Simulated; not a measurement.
# B2V, LDA +U: a self-consistent calculation at fixed positions

Program: an electronic-structure code (development build), plane waves with its own PAW datasets. The cell matches entry 1510849 of the Crystallography Open Database, at 0.987 times its volume per atom.

## Input

Lengths are in Å, energies in eV and positions fractional. Keys for the starting density, mixing and convergence are left out.

```yaml
crystal:
  lattice:
    - [2.98498697, 0.0, 0.0]
    - [-1.49249348, 2.5850704, 0.0]
    - [0.0, 0.0, 3.04373087]
  atoms:
    - { symbol: B, position: [0.3333, 0.6667, 0.5] }
    - { symbol: B, position: [0.6666, 0.3333, 0.5] }
    - { symbol: V, position: [0.0, 0.0, 0.0] }
kpoints:
  mp_grid: { grid: [7, 7, 6], shift: [0.0, 0.0, 0.5] }
magnetization:
  spin_polarized: false
scf:
  occupations: { method: gaussian, width: 0.0186 }
  lower_state_search: "off"
hamiltonian:
  pseudopotentials: { kind: paw }
  xc: lda
  hubbard:
    projectors: all-electron-ortho-atomic
    sites: [{ species: V, l: d, u_eff: 3.76 }]
basis:
  ecutwfc: 420
```

## Result

- Free energy: -3157.9005 eV per cell, -1052.6335 eV per atom (its zero depends on the PAW datasets)
- Energy extrapolated to zero smearing: -3157.9002 eV per cell
- Valence electrons: 19
- k-points at the start of the run: 48
- Spin: not polarised

Electrons near each atom are the smooth valence density's integral over a sphere (radii in Å: B 1.15, V 1.40). The spheres may overlap, only waves up to 11 Å⁻¹ are summed, and the values aren't ionic charges.

| Atom | Electrons |
|---|---|
| B 1 | 3.56 |
| B 2 | 3.56 |
| V 3 | 12.89 |

Eigenvalues of the Hubbard occupation matrices (for one spin):

- V 3 3d: 0.30 0.41 0.41 0.42 0.42

Long-wave Fourier components of the smooth valence density, as its integral over the cell times exp(-iG·r), in electrons:

| h k l | d, Å | Re | Im |
|---|---|---|---|
| 0 0 1 | 3.044 | 5.57 | 0.00 |
| 1 0 0 | 2.585 | 6.26 | 0.00 |
| 1 -1 0 | 2.585 | 6.26 | 0.00 |
| 0 1 0 | 2.585 | 6.26 | 0.00 |
| 1 0 1 | 1.970 | 6.09 | 0.00 |
| 1 0 -1 | 1.970 | 6.09 | 0.00 |
| 1 -1 1 | 1.970 | 6.09 | 0.00 |
| 1 -1 -1 | 1.970 | 6.09 | 0.00 |
| 0 1 1 | 1.970 | 6.09 | 0.00 |
| 0 1 -1 | 1.970 | 6.09 | 0.00 |
| 0 0 2 | 1.522 | 4.03 | 0.00 |
| 2 -1 0 | 1.492 | 3.72 | 0.00 |
| 1 1 0 | 1.492 | 3.72 | 0.00 |
| 1 -2 0 | 1.492 | 3.72 | 0.00 |

This state isn't known to be the ground state.
